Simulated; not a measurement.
# Bi2Ag2O2, PBE: a self-consistent calculation at fixed positions

Program: an electronic-structure code (development build), plane waves with its own PAW datasets. The cell is a known structure type with other elements put in, at an estimated volume. It was generated, and needn't be a real material.

## Input

Lengths are in Å, energies in eV and positions fractional. Keys for the starting density, mixing and convergence are left out.

```yaml
crystal:
  lattice:
    - [4.365365, 0.0, 0.0]
    - [-2.182683, 3.780521, 0.0]
    - [0.0, 0.0, 7.285156]
  atoms:
    - { symbol: Bi, position: [0.3333, 0.6667, 0.25] }
    - { symbol: Bi, position: [0.6666, 0.3333, 0.75] }
    - { symbol: Ag, position: [0.3333, 0.6667, 0.75] }
    - { symbol: Ag, position: [0.6666, 0.3333, 0.25] }
    - { symbol: O, position: [0.0, 0.0, 0.0] }
    - { symbol: O, position: [0.0, 0.0, 0.5] }
kpoints:
  mp_grid: { grid: [5, 5, 3], shift: [0.0, 0.0, 0.5] }
magnetization:
  spin_polarized: false
scf:
  occupations: { method: gaussian, width: 0.0288 }
  lower_state_search: "off"
hamiltonian:
  pseudopotentials: { kind: paw }
  xc: pbe
basis:
  ecutwfc: 420
```

## Result

- Free energy: -41099.6355 eV per cell, -6849.9393 eV per atom (its zero depends on the PAW datasets)
- Energy extrapolated to zero smearing: -41099.6347 eV per cell
- Valence electrons: 80
- k-points at the start of the run: 18
- Spin: not polarised

Electrons near each atom are the smooth valence density's integral over a sphere (radii in Å: Bi 1.40, Ag 1.40, O 0.95). The spheres may overlap, only waves up to 11 Å⁻¹ are summed, and the values aren't ionic charges.

| Atom | Electrons |
|---|---|
| Bi 1 | 12.84 |
| Bi 2 | 12.84 |
| Ag 3 | 18.31 |
| Ag 4 | 18.31 |
| O 5 | 5.31 |
| O 6 | 5.31 |

Long-wave Fourier components of the smooth valence density, as its integral over the cell times exp(-iG·r), in electrons:

| h k l | d, Å | Re | Im |
|---|---|---|---|
| 0 1 0 | 3.780 | -13.9 | 0.00 |
| 1 0 0 | 3.780 | -13.9 | -0.01 |
| 1 -1 0 | 3.780 | -13.9 | -0.01 |
| 0 0 2 | 3.643 | -37.3 | 0.00 |
| 0 1 1 | 3.356 | -8.43 | 0.00 |
| 0 1 -1 | 3.356 | 8.43 | 0.00 |
| 1 -1 1 | 3.356 | -8.42 | 0.00 |
| 1 -1 -1 | 3.356 | 8.42 | 0.00 |
| 1 0 1 | 3.356 | 8.42 | 0.00 |
| 1 0 -1 | 3.356 | -8.42 | 0.00 |
| 0 1 2 | 2.623 | 26.0 | 0.00 |
| 0 1 -2 | 2.623 | 26.0 | 0.00 |
| 1 0 2 | 2.623 | 26.0 | 0.01 |
| 1 0 -2 | 2.623 | 26.0 | 0.01 |

This state isn't known to be the ground state.
